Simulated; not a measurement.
# CuMgSb, PBE: a self-consistent calculation at fixed positions

Program: an electronic-structure code (development build), plane waves with its own PAW datasets. The cell is a known structure type with other elements put in, at an estimated volume. It was generated, and needn't be a real material.

## Input

Lengths are in Å, energies in eV and positions fractional. Keys for the starting density, mixing and convergence are left out.

```yaml
crystal:
  lattice:
    - [0.0, 3.140558, 3.140558]
    - [3.140558, 0.0, 3.140558]
    - [3.140558, 3.140558, 0.0]
  atoms:
    - { symbol: Cu, position: [0.25, 0.25, 0.25] }
    - { symbol: Mg, position: [0.0, 0.0, 0.0] }
    - { symbol: Sb, position: [0.5, 0.5, 0.5] }
kpoints:
  mp_grid: { grid: [5, 5, 5], shift: [0.0, 0.0, 0.0] }
magnetization:
  spin_polarized: false
scf:
  occupations: { method: fermi_dirac, width: 0.0187 }
  lower_state_search: "off"
hamiltonian:
  pseudopotentials: { kind: paw }
  xc: pbe
basis:
  ecutwfc: 420
```

## Result

- Free energy: -15034.2338 eV per cell, -5011.4113 eV per atom (its zero depends on the PAW datasets)
- Energy extrapolated to zero smearing: -15034.2327 eV per cell
- Valence electrons: 44
- k-points at the start of the run: 10
- Spin: not polarised

Electrons near each atom are the smooth valence density's integral over a sphere (radii in Å: Cu 1.40, Mg 1.40, Sb 1.40). The spheres may overlap, only waves up to 11 Å⁻¹ are summed, and the values aren't ionic charges.

| Atom | Electrons |
|---|---|
| Cu 1 | 18.64 |
| Mg 2 | 8.92 |
| Sb 3 | 13.22 |

Long-wave Fourier components of the smooth valence density, as its integral over the cell times exp(-iG·r), in electrons:

| h k l | d, Å | Re | Im |
|---|---|---|---|
| 0 1 0 | 3.626 | -2.61 | -15.7 |
| 1 0 0 | 3.626 | -2.61 | -15.7 |
| 1 1 1 | 3.626 | -2.61 | 15.7 |
| 0 0 1 | 3.626 | -2.61 | -15.7 |
| 0 1 1 | 3.141 | 1.55 | 0.00 |
| 1 0 1 | 3.141 | 1.55 | 0.00 |
| 1 1 0 | 3.141 | 1.55 | 0.00 |
| 1 1 2 | 2.221 | 24.9 | 0.00 |
| 1 2 1 | 2.221 | 24.9 | 0.00 |
| 1 -1 0 | 2.221 | 24.9 | 0.00 |
| 2 1 1 | 2.221 | 24.9 | 0.00 |
| 0 1 -1 | 2.221 | 24.9 | 0.00 |
| 1 0 -1 | 2.221 | 24.9 | 0.00 |
| 0 1 2 | 1.894 | 0.12 | 10.8 |

This state isn't known to be the ground state.
